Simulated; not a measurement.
# Rb6Si4, r2SCAN: a self-consistent calculation at fixed positions

Program: an electronic-structure code (development build), plane waves with its own PAW datasets. The cell is a known structure type with other elements put in, at an estimated volume. It was generated, and needn't be a real material.

## Input

Lengths are in Å, energies in eV and positions fractional. Keys for the starting density, mixing and convergence are left out.

```yaml
crystal:
  lattice:
    - [7.405763, 0.0, 0.0]
    - [0.0, 7.405763, 0.0]
    - [0.0, 0.0, 7.405763]
  atoms:
    - { symbol: Rb, position: [0.0, 0.5, 0.5] }
    - { symbol: Rb, position: [0.0, 0.5, 0.0] }
    - { symbol: Rb, position: [0.5, 0.0, 0.5] }
    - { symbol: Rb, position: [0.0, 0.0, 0.5] }
    - { symbol: Rb, position: [0.5, 0.0, 0.0] }
    - { symbol: Rb, position: [0.5, 0.5, 0.0] }
    - { symbol: Si, position: [0.25, 0.25, 0.25] }
    - { symbol: Si, position: [0.25, 0.75, 0.75] }
    - { symbol: Si, position: [0.75, 0.75, 0.25] }
    - { symbol: Si, position: [0.75, 0.25, 0.75] }
kpoints:
  mp_grid: { grid: [3, 3, 3], shift: [0.0, 0.0, 0.0] }
magnetization:
  spin_polarized: false
scf:
  occupations: { method: fermi_dirac }
  lower_state_search: "off"
hamiltonian:
  pseudopotentials: { kind: paw }
  xc: r2scan
basis:
  ecutwfc: 500
```

## Result

- Free energy: -22212.5660 eV per cell, -2221.2566 eV per atom (its zero depends on the PAW datasets)
- Energy extrapolated to zero smearing: -22212.2266 eV per cell
- Valence electrons: 70
- k-points at the start of the run: 4
- Spin: not polarised

Electrons near each atom are the smooth valence density's integral over a sphere (radii in Å: Rb 1.40, Si 1.40). The spheres may overlap, only waves up to 11 Å⁻¹ are summed, and the values aren't ionic charges.

| Atom | Electrons |
|---|---|
| Rb 1 | 7.52 |
| Rb 2 | 7.52 |
| Rb 3 | 7.52 |
| Rb 4 | 7.52 |
| Rb 5 | 7.52 |
| Rb 6 | 7.52 |
| Si 7 | 2.91 |
| Si 8 | 2.91 |
| Si 9 | 2.91 |
| Si 10 | 2.91 |

Long-wave Fourier components of the smooth valence density, as its integral over the cell times exp(-iG·r), in electrons:

| h k l | d, Å | Re | Im |
|---|---|---|---|
| 0 1 1 | 5.237 | -13.2 | 0.00 |
| 0 1 -1 | 5.237 | -13.2 | 0.00 |
| 1 0 1 | 5.237 | -13.2 | 0.00 |
| 1 0 -1 | 5.237 | -13.2 | 0.00 |
| 1 1 0 | 5.237 | -13.2 | 0.00 |
| 1 -1 0 | 5.237 | -13.2 | 0.00 |
| 1 1 1 | 4.276 | 0.00 | 8.85 |
| 1 1 -1 | 4.276 | 0.00 | -8.85 |
| 1 -1 1 | 4.276 | 0.00 | -8.85 |
| 1 -1 -1 | 4.276 | 0.00 | 8.85 |
| 0 0 2 | 3.703 | 24.5 | 0.00 |
| 0 2 0 | 3.703 | 24.5 | 0.00 |
| 2 0 0 | 3.703 | 24.5 | 0.00 |
| 1 2 1 | 3.023 | -8.30 | 0.00 |

This state isn't known to be the ground state.
